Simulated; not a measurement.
# PdTe2, PBE: a self-consistent calculation at fixed positions

Program: an electronic-structure code (development build), plane waves with its own PAW datasets. The cell is a known structure type with other elements put in, then strained and with its atoms displaced. It was generated, and needn't be a real material.

## Input

Lengths are in Å, energies in eV and positions fractional. Keys for the starting density, mixing and convergence are left out.

```yaml
crystal:
  lattice:
    - [2.035393, 3.540356, -0.032946]
    - [-2.0062, 3.523501, 0.026709]
    - [-0.077373, -0.00467, 5.268706]
  atoms:
    - { symbol: Pd, position: [0.005223, 0.99365, 0.008655] }
    - { symbol: Te, position: [0.309472, 0.347566, 0.253132] }
    - { symbol: Te, position: [0.658241, 0.667176, 0.762839] }
kpoints:
  mp_grid: { grid: [5, 5, 4], shift: [0.5, 0.5, 0.5] }
magnetization:
  spin_polarized: false
scf:
  occupations: { method: fermi_dirac }
  lower_state_search: "off"
hamiltonian:
  pseudopotentials: { kind: paw }
  xc: pbe
basis:
  ecutwfc: 420
```

## Result

- Free energy: -20933.6160 eV per cell, -6977.8720 eV per atom (its zero depends on the PAW datasets)
- Energy extrapolated to zero smearing: -20933.5919 eV per cell
- Valence electrons: 50
- k-points at the start of the run: 50
- Spin: not polarised

Electrons near each atom are the smooth valence density's integral over a sphere (radii in Å: Pd 1.40, Te 1.40). The spheres may overlap, only waves up to 11 Å⁻¹ are summed, and the values aren't ionic charges.

| Atom | Electrons |
|---|---|
| Pd 1 | 17.50 |
| Te 2 | 14.09 |
| Te 3 | 14.08 |

Long-wave Fourier components of the smooth valence density, as its integral over the cell times exp(-iG·r), in electrons:

| h k l | d, Å | Re | Im |
|---|---|---|---|
| 0 0 1 | 5.267 | 16.2 | -0.88 |
| 1 1 0 | 3.532 | 2.35 | -0.49 |
| 1 0 0 | 3.520 | 3.36 | -1.40 |
| 0 1 0 | 3.495 | 1.66 | 1.04 |
| 1 0 -1 | 2.963 | 27.5 | 2.67 |
| 0 1 1 | 2.946 | -4.29 | 1.36 |
| 1 1 -1 | 2.936 | -4.63 | -0.99 |
| 1 1 1 | 2.931 | 26.9 | -0.47 |
| 1 0 1 | 2.891 | -5.09 | -1.83 |
| 0 1 -1 | 2.879 | 26.1 | 1.13 |
| 0 0 2 | 2.634 | -6.15 | 0.53 |
| 1 0 -2 | 2.136 | 14.6 | 1.94 |
| 0 1 2 | 2.129 | 14.3 | -1.47 |
| 1 1 -2 | 2.113 | 13.7 | 1.82 |

This state isn't known to be the ground state.
